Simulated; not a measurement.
# Sb8C4, a composed functional: a self-consistent calculation at fixed positions

Program: an electronic-structure code (development build), plane waves with its own PAW datasets. The cell is a known structure type with other elements put in, at an estimated volume. It was generated, and needn't be a real material.

## Input

Lengths are in Å, energies in eV and positions fractional. Keys for the starting density, mixing and convergence are left out.

```yaml
crystal:
  lattice:
    - [5.609292, 0.0, 0.0]
    - [0.0, 7.047824, 0.0]
    - [0.0, 0.0, 6.168994]
  atoms:
    - { symbol: Sb, position: [0.25, 0.134, 0.088] }
    - { symbol: Sb, position: [0.25, 0.366, 0.588] }
    - { symbol: Sb, position: [0.75, 0.366, 0.912] }
    - { symbol: Sb, position: [0.75, 0.134, 0.412] }
    - { symbol: Sb, position: [0.75, 0.866, 0.912] }
    - { symbol: Sb, position: [0.75, 0.634, 0.412] }
    - { symbol: Sb, position: [0.25, 0.634, 0.088] }
    - { symbol: Sb, position: [0.25, 0.866, 0.588] }
    - { symbol: C, position: [0.0, 0.375, 0.25] }
    - { symbol: C, position: [0.5, 0.125, 0.75] }
    - { symbol: C, position: [0.0, 0.625, 0.75] }
    - { symbol: C, position: [0.5, 0.875, 0.25] }
kpoints:
  mp_grid: { grid: [3, 3, 3], shift: [0.5, 0.0, 0.0] }
magnetization:
  spin_polarized: false
scf:
  occupations: { method: gaussian, width: 0.0102 }
  lower_state_search: "off"
hamiltonian:
  pseudopotentials: { kind: paw }
  xc: { exchange: r2scan, correlation: pbe }
basis:
  ecutwfc: 500
```

## Result

- Free energy: -52979.1877 eV per cell, -4414.9323 eV per atom (its zero depends on the PAW datasets)
- Energy extrapolated to zero smearing: -52979.1872 eV per cell
- Valence electrons: 136
- k-points at the start of the run: 8
- Spin: not polarised

Electrons near each atom are the smooth valence density's integral over a sphere (radii in Å: Sb 1.40, C 1.06). The spheres may overlap, only waves up to 11 Å⁻¹ are summed, and the values aren't ionic charges.

| Atom | Electrons |
|---|---|
| Sb 1 | 12.94 |
| Sb 2 | 12.94 |
| Sb 3 | 12.94 |
| Sb 4 | 12.94 |
| Sb 5 | 12.94 |
| Sb 6 | 12.94 |
| Sb 7 | 12.94 |
| Sb 8 | 12.94 |
| C 9 | 3.51 |
| C 10 | 3.51 |
| C 11 | 3.51 |
| C 12 | 3.51 |

Long-wave Fourier components of the smooth valence density, as its integral over the cell times exp(-iG·r), in electrons:

| h k l | d, Å | Re | Im |
|---|---|---|---|
| 1 1 0 | 4.389 | -8.68 | 0.00 |
| 1 -1 0 | 4.389 | -8.68 | 0.00 |
| 1 1 1 | 3.576 | -7.67 | 0.00 |
| 1 1 -1 | 3.576 | 7.67 | 0.00 |
| 1 -1 1 | 3.576 | 7.67 | 0.00 |
| 1 -1 -1 | 3.576 | -7.67 | 0.00 |
| 0 2 0 | 3.524 | -8.94 | 0.00 |
| 0 0 2 | 3.084 | 22.6 | 0.00 |
| 0 2 1 | 3.060 | -27.7 | 0.00 |
| 0 2 -1 | 3.060 | 27.7 | 0.00 |
| 2 0 0 | 2.805 | -57.7 | 0.00 |
| 1 0 2 | 2.703 | -57.6 | 0.00 |
| 1 0 -2 | 2.703 | 57.6 | 0.00 |
| 1 2 1 | 2.686 | -54.2 | 0.00 |

This state isn't known to be the ground state.
